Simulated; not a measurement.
# Np2Sb2, PBE +U: a self-consistent calculation at fixed positions

Program: an electronic-structure code (development build), plane waves with its own PAW datasets. The cell is a known structure type with other elements put in, at an estimated volume. It was generated, and needn't be a real material.

## Input

Lengths are in Å, energies in eV and positions fractional. Keys for the starting density, mixing and convergence are left out.

```yaml
crystal:
  lattice:
    - [6.36682764, 3.18341382, 3.18341382]
    - [3.18341382, 6.36682764, 3.18341382]
    - [3.18341382, 3.18341382, 6.36682764]
  atoms:
    - { symbol: Np, position: [0.0, 0.0, 0.0], spin: 4.0 }
    - { symbol: Np, position: [0.5, 0.5, 0.5], spin: -4.0 }
    - { symbol: Sb, position: [0.25, 0.25, 0.25] }
    - { symbol: Sb, position: [0.75, 0.75, 0.75] }
kpoints:
  mp_grid: { grid: [5, 5, 5], shift: [0.5, 0.5, 0.5] }
magnetization:
  spin_polarized: true
scf:
  occupations: { method: fermi_dirac }
hamiltonian:
  pseudopotentials: { kind: paw }
  xc: pbe
  hubbard:
    projectors: all-electron-ortho-atomic
    sites: [{ species: Np, l: f, u_eff: 6.0 }]
basis:
  ecutwfc: 420
```

## Result

- Free energy: -42098.0239 eV per cell, -10524.5060 eV per atom (its zero depends on the PAW datasets)
- Energy extrapolated to zero smearing: -42098.0115 eV per cell
- Valence electrons: 60
- k-points at the start of the run: 63 (the crystal's symmetry wasn't imposed)
- Spin: collinear
- Total spin moment of the cell: about 0.0 μB

Electrons near each atom are the smooth valence density's integral over a sphere (radii in Å: Np 1.40, Sb 1.40). The spheres may overlap, only waves up to 11 Å⁻¹ are summed, and the values aren't ionic charges. The spin moments are the program's own, from other spheres that don't overlap.

| Atom | Electrons | Spin moment, μB |
|---|---|---|
| Np 1 | 12.01 | 3.89 |
| Np 2 | 12.01 | -3.89 |
| Sb 3 | 13.31 | 0.00 |
| Sb 4 | 13.31 | 0.00 |

Long-wave Fourier components of the smooth valence density, as the integral over the cell of the density times exp(-iG·r), in electrons:

| h k l | d, Å | Re | Im |
|---|---|---|---|
| 0 1 1 | 3.676 | -4.12 | 0.00 |
| 2 2 2 | 3.676 | -4.16 | 0.00 |
| 1 0 1 | 3.676 | -4.12 | 0.00 |
| 1 1 0 | 3.676 | -4.12 | 0.00 |
| 1 2 1 | 3.183 | 32.8 | 0.00 |
| 1 1 2 | 3.183 | 32.8 | 0.00 |
| 2 1 1 | 3.183 | 32.8 | 0.00 |
| 2 3 3 | 2.251 | 21.4 | 0.00 |
| 3 3 2 | 2.251 | 21.4 | 0.00 |
| 0 1 -1 | 2.251 | 21.4 | 0.00 |
| 1 -1 0 | 2.251 | 21.4 | 0.00 |
| 3 2 3 | 2.251 | 21.4 | 0.00 |
| 1 0 -1 | 2.251 | 21.4 | 0.00 |
| 3 4 3 | 1.920 | -5.53 | 0.00 |

This state isn't known to be the ground state. An open f shell has many self-consistent states, and a run often ends in a higher one.
